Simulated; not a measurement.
# O8As4Rb4, PBE: a self-consistent calculation at fixed positions

Program: an electronic-structure code (development build), plane waves with its own PAW datasets. The cell is a slab in vacuum. It was generated, and needn't be a real material.

## Input

Lengths are in Å, energies in eV and positions fractional. Keys for the starting density, mixing and convergence are left out.

```yaml
crystal:
  lattice:
    - [5.469896, 0.0, 0.0]
    - [0.257224, -10.692195, 0.0]
    - [0.0, 0.0, 13.448855]
  atoms:
    - { symbol: O, position: [0.275128, 0.330672, 0.244218] }
    - { symbol: O, position: [0.764765, 0.026931, 0.063984] }
    - { symbol: O, position: [0.750019, 0.530496, 0.077975] }
    - { symbol: O, position: [0.278345, 0.807997, 0.22283] }
    - { symbol: As, position: [0.300772, 0.175563, 0.265379] }
    - { symbol: As, position: [0.758449, 0.184656, 0.037552] }
    - { symbol: As, position: [0.792387, 0.04598, 0.354855] }
    - { symbol: As, position: [0.28773, 0.768659, 0.345682] }
    - { symbol: Rb, position: [0.26264, 0.56159, 0.134539] }
    - { symbol: Rb, position: [0.787587, 0.803639, 0.159143] }
    - { symbol: Rb, position: [0.76368, 0.408485, 0.260217] }
    - { symbol: Rb, position: [0.294071, 0.962208, 0.050851] }
    - { symbol: O, position: [0.071765, 0.167562, 0.364912] }
    - { symbol: O, position: [0.56157, 0.654681, 0.337214] }
    - { symbol: O, position: [0.055838, 0.661548, 0.349984] }
    - { symbol: O, position: [0.558468, 0.166567, 0.356456] }
kpoints:
  mp_grid: { grid: [4, 2, 1], shift: [0.5, 0.5, 0.0] }
magnetization:
  spin_polarized: false
scf:
  occupations: { method: fermi_dirac }
  lower_state_search: "off"
hamiltonian:
  pseudopotentials: { kind: paw }
  xc: pbe
basis:
  ecutwfc: 420
```

## Result

- Free energy: -37025.8911 eV per cell, -2314.1182 eV per atom (its zero depends on the PAW datasets)
- Energy extrapolated to zero smearing: -37025.5293 eV per cell
- Valence electrons: 144
- k-points at the start of the run: 4
- Spin: not polarised

Electrons near each atom are the smooth valence density's integral over a sphere (radii in Å: O 0.95, As 1.40, Rb 1.40). The spheres may overlap, only waves up to 11 Å⁻¹ are summed, and the values aren't ionic charges.

| Atom | Electrons |
|---|---|
| O 1 | 5.71 |
| O 2 | 5.65 |
| O 3 | 5.34 |
| O 4 | 5.73 |
| As 5 | 15.22 |
| As 6 | 14.23 |
| As 7 | 14.12 |
| As 8 | 15.32 |
| Rb 9 | 7.47 |
| Rb 10 | 7.49 |
| Rb 11 | 7.47 |
| Rb 12 | 7.47 |
| O 13 | 5.60 |
| O 14 | 5.44 |
| O 15 | 5.57 |
| O 16 | 5.70 |

Long-wave Fourier components of the smooth valence density, as its integral over the cell times exp(-iG·r), in electrons:

| h k l | d, Å | Re | Im |
|---|---|---|---|
| 0 0 1 | 13.449 | 10.9 | -102 |
| 0 1 0 | 10.692 | 22.0 | -7.27 |
| 0 1 1 | 8.370 | -1.22 | -16.8 |
| 0 1 -1 | 8.370 | 1.57 | 2.91 |
| 0 0 2 | 6.724 | -25.2 | 14.8 |
| 0 1 2 | 5.692 | 9.78 | 8.46 |
| 0 1 -2 | 5.692 | 8.19 | -14.7 |
| 1 0 0 | 5.468 | -4.64 | 0.65 |
| 0 2 0 | 5.346 | -16.3 | -30.2 |
| 1 0 1 | 5.066 | -11.4 | 19.8 |
| 1 0 -1 | 5.066 | 9.79 | 10.3 |
| 0 2 1 | 4.968 | -3.98 | 22.9 |
| 0 2 -1 | 4.968 | 30.3 | -12.8 |
| 1 1 0 | 4.917 | 18.0 | 6.07 |

This state isn't known to be the ground state.
